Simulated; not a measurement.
# As16Ba12Mg, PBE: a self-consistent calculation at fixed positions

Program: an electronic-structure code (development build), plane waves with its own PAW datasets. The cell is a crystal's, with a point defect. It was generated, and needn't be a real material.

## Input

Lengths are in Å, energies in eV and positions fractional. Keys for the starting density, mixing and convergence are left out.

```yaml
crystal:
  lattice:
    - [-7.0808, -0.000905, 2.972376]
    - [7.280232, -0.620127, 9.398717]
    - [-0.139676, 9.344155, 2.632402]
  atoms:
    - { symbol: As, position: [0.512731, 0.220653, 0.849899] }
    - { symbol: As, position: [0.046441, 0.728921, 0.843134] }
    - { symbol: As, position: [0.965667, 0.280074, 0.14027] }
    - { symbol: As, position: [0.499321, 0.789355, 0.14763] }
    - { symbol: As, position: [0.135218, 0.978136, 0.368136] }
    - { symbol: As, position: [0.690812, 0.517468, 0.357861] }
    - { symbol: As, position: [0.084403, 0.272712, 0.659067] }
    - { symbol: As, position: [0.565887, 0.770892, 0.64314] }
    - { symbol: As, position: [0.224782, 0.389178, 0.026264] }
    - { symbol: As, position: [0.758744, 0.916516, 0.006216] }
    - { symbol: As, position: [0.504775, 0.324707, 0.966859] }
    - { symbol: As, position: [0.991351, 0.824594, 0.000408] }
    - { symbol: As, position: [0.123885, 0.470353, 0.515404] }
    - { symbol: As, position: [0.627514, 0.961525, 0.490312] }
    - { symbol: As, position: [0.366628, 0.046449, 0.479805] }
    - { symbol: As, position: [0.827523, 0.515357, 0.502893] }
    - { symbol: Ba, position: [0.598763, 0.054035, 0.192145] }
    - { symbol: Ba, position: [0.081461, 0.575304, 0.165619] }
    - { symbol: Ba, position: [0.911834, 0.428084, 0.849129] }
    - { symbol: Ba, position: [0.432034, 0.925084, 0.856329] }
    - { symbol: Ba, position: [0.432644, 0.452737, 0.679352] }
    - { symbol: Ba, position: [0.933441, 0.943473, 0.659683] }
    - { symbol: Ba, position: [0.323165, 0.29902, 0.319626] }
    - { symbol: Ba, position: [0.808395, 0.801232, 0.336536] }
    - { symbol: Ba, position: [0.124908, 0.122968, 0.98465] }
    - { symbol: Ba, position: [0.624614, 0.635581, 0.031042] }
    - { symbol: Ba, position: [0.77182, 0.238494, 0.511464] }
    - { symbol: Ba, position: [0.258665, 0.758166, 0.495044] }
    - { symbol: Mg, position: [0.6572, 0.3408, 0.167691] }
kpoints:
  mp_grid: { grid: [3, 2, 2], shift: [0.0, 0.0, 0.0] }
magnetization:
  spin_polarized: false
scf:
  occupations: { method: fermi_dirac }
  lower_state_search: "off"
hamiltonian:
  pseudopotentials: { kind: paw }
  xc: pbe
basis:
  ecutwfc: 420
```

## Result

- Free energy: -151026.6279 eV per cell, -5207.8148 eV per atom (its zero depends on the PAW datasets)
- Energy extrapolated to zero smearing: -151026.4843 eV per cell
- Valence electrons: 370
- k-points at the start of the run: 8
- Spin: not polarised

Electrons near each atom are the smooth valence density's integral over a sphere (radii in Å: As 1.40, Ba 1.40, Mg 1.40). The spheres may overlap, only waves up to 11 Å⁻¹ are summed, and the values aren't ionic charges.

| Atom | Electrons |
|---|---|
| As 1 | 15.22 |
| As 2 | 14.39 |
| As 3 | 14.45 |
| As 4 | 14.41 |
| As 5 | 14.32 |
| As 6 | 15.01 |
| As 7 | 14.16 |
| As 8 | 14.20 |
| As 9 | 14.51 |
| As 10 | 14.45 |
| As 11 | 15.39 |
| As 12 | 14.57 |
| As 13 | 14.16 |
| As 14 | 14.30 |
| As 15 | 14.31 |
| As 16 | 15.05 |
| Ba 17 | 7.50 |
| Ba 18 | 7.42 |
| Ba 19 | 7.46 |
| Ba 20 | 7.44 |
| Ba 21 | 7.48 |
| Ba 22 | 7.48 |
| Ba 23 | 7.47 |
| Ba 24 | 7.49 |
| Ba 25 | 7.48 |
| Ba 26 | 7.54 |
| Ba 27 | 7.45 |
| Ba 28 | 7.46 |
| Mg 29 | 9.25 |

Long-wave Fourier components of the smooth valence density, as the integral over the cell of the density times exp(-iG·r), in electrons:

| h k l | d, Å | Re | Im |
|---|---|---|---|
| 0 1 0 | 11.283 | -1.09 | -6.31 |
| 0 0 1 | 9.459 | 4.22 | -9.06 |
| 0 1 1 | 8.057 | -1.87 | -7.55 |
| 1 0 0 | 7.316 | -2.18 | 14.1 |
| 1 -1 0 | 7.124 | 3.04 | -4.73 |
| 0 1 -1 | 6.643 | -2.35 | -7.71 |
| 1 0 1 | 6.316 | 14.8 | 5.20 |
| 1 -1 1 | 5.801 | 23.6 | -2.54 |
| 0 2 0 | 5.642 | -8.48 | 69.6 |
| 1 -1 -1 | 5.586 | 26.1 | -1.42 |
| 1 1 0 | 5.474 | -42.5 | 1.40 |
| 1 0 -1 | 5.372 | -13.3 | -1.89 |
| 0 2 1 | 5.319 | -66.3 | 2.09 |
| 1 1 1 | 5.261 | -6.76 | 44.6 |

This state isn't known to be the ground state.
